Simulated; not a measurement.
# ZrK2B2O6, r2SCAN: a self-consistent calculation at fixed positions

Program: an electronic-structure code (development build), plane waves with its own PAW datasets. The cell is a slab in vacuum. It was generated, and needn't be a real material.

## Input

Lengths are in Å, energies in eV and positions fractional. Keys for the starting density, mixing and convergence are left out.

```yaml
crystal:
  lattice:
    - [5.278662, 0.0, 0.0]
    - [-0.034237, -6.56016, 0.0]
    - [0.0, 0.0, 20.50720881]
  atoms:
    - { symbol: Zr, position: [0.541293, 0.290349, 0.5806788] }
    - { symbol: K, position: [0.05499, 0.461021, 0.4667037] }
    - { symbol: K, position: [0.566084, 0.777198, 0.49723613] }
    - { symbol: B, position: [0.069322, 0.988705, 0.54316518] }
    - { symbol: B, position: [0.544115, 0.229804, 0.41448839] }
    - { symbol: O, position: [0.078393, 0.915947, 0.47847092] }
    - { symbol: O, position: [0.840921, 0.052609, 0.56291074] }
    - { symbol: O, position: [0.288836, 0.073051, 0.56658931] }
    - { symbol: O, position: [0.29705, 0.497627, 0.58551161] }
    - { symbol: O, position: [0.571591, 0.32685, 0.47924861] }
    - { symbol: O, position: [0.843375, 0.473603, 0.58130839] }
kpoints:
  mp_grid: { grid: [4, 3, 1], shift: [0.5, 0.5, 0.0] }
magnetization:
  spin_polarized: false
scf:
  occupations: { method: fermi_dirac }
  lower_state_search: "off"
hamiltonian:
  pseudopotentials: { kind: paw }
  xc: r2scan
efield:
  axis: 3
  dipole_correction: true
basis:
  ecutwfc: 500
```

## Result

- Free energy: -11005.6776 eV per cell, -1000.5161 eV per atom (its zero depends on the PAW datasets)
- Energy extrapolated to zero smearing: -11005.5719 eV per cell
- Valence electrons: 72
- k-points at the start of the run: 6
- Spin: not polarised

Electrons near each atom are the smooth valence density's integral over a sphere (radii in Å: Zr 1.40, K 1.40, B 1.15, O 0.95). The spheres may overlap, only waves up to 11 Å⁻¹ are summed, and the values aren't ionic charges.

| Atom | Electrons |
|---|---|
| Zr 1 | 10.64 |
| K 2 | 7.85 |
| K 3 | 7.85 |
| B 4 | 5.35 |
| B 5 | 2.70 |
| O 6 | 5.70 |
| O 7 | 5.85 |
| O 8 | 5.93 |
| O 9 | 5.57 |
| O 10 | 5.77 |
| O 11 | 5.49 |

Long-wave Fourier components of the smooth valence density, as its integral over the cell times exp(-iG·r), in electrons:

| h k l | d, Å | Re | Im |
|---|---|---|---|
| 0 0 1 | 20.507 | -66.2 | 12.2 |
| 0 0 2 | 10.254 | 50.9 | -20.5 |
| 0 0 3 | 6.836 | -30.6 | 22.4 |
| 0 1 0 | 6.560 | -4.29 | -13.6 |
| 0 1 1 | 6.248 | 8.03 | 10.2 |
| 0 1 -1 | 6.248 | -1.49 | 12.7 |
| 0 1 2 | 5.526 | -8.93 | -4.33 |
| 0 1 -2 | 5.526 | 7.61 | -6.98 |
| 1 0 0 | 5.279 | -5.48 | 0.76 |
| 0 0 4 | 5.127 | 11.0 | -17.5 |
| 1 0 1 | 5.112 | 4.38 | -3.10 |
| 1 0 -1 | 5.112 | 4.70 | 1.63 |
| 0 1 3 | 4.733 | 7.18 | -1.35 |
| 0 1 -3 | 4.733 | -12.1 | -2.10 |

This state isn't known to be the ground state.
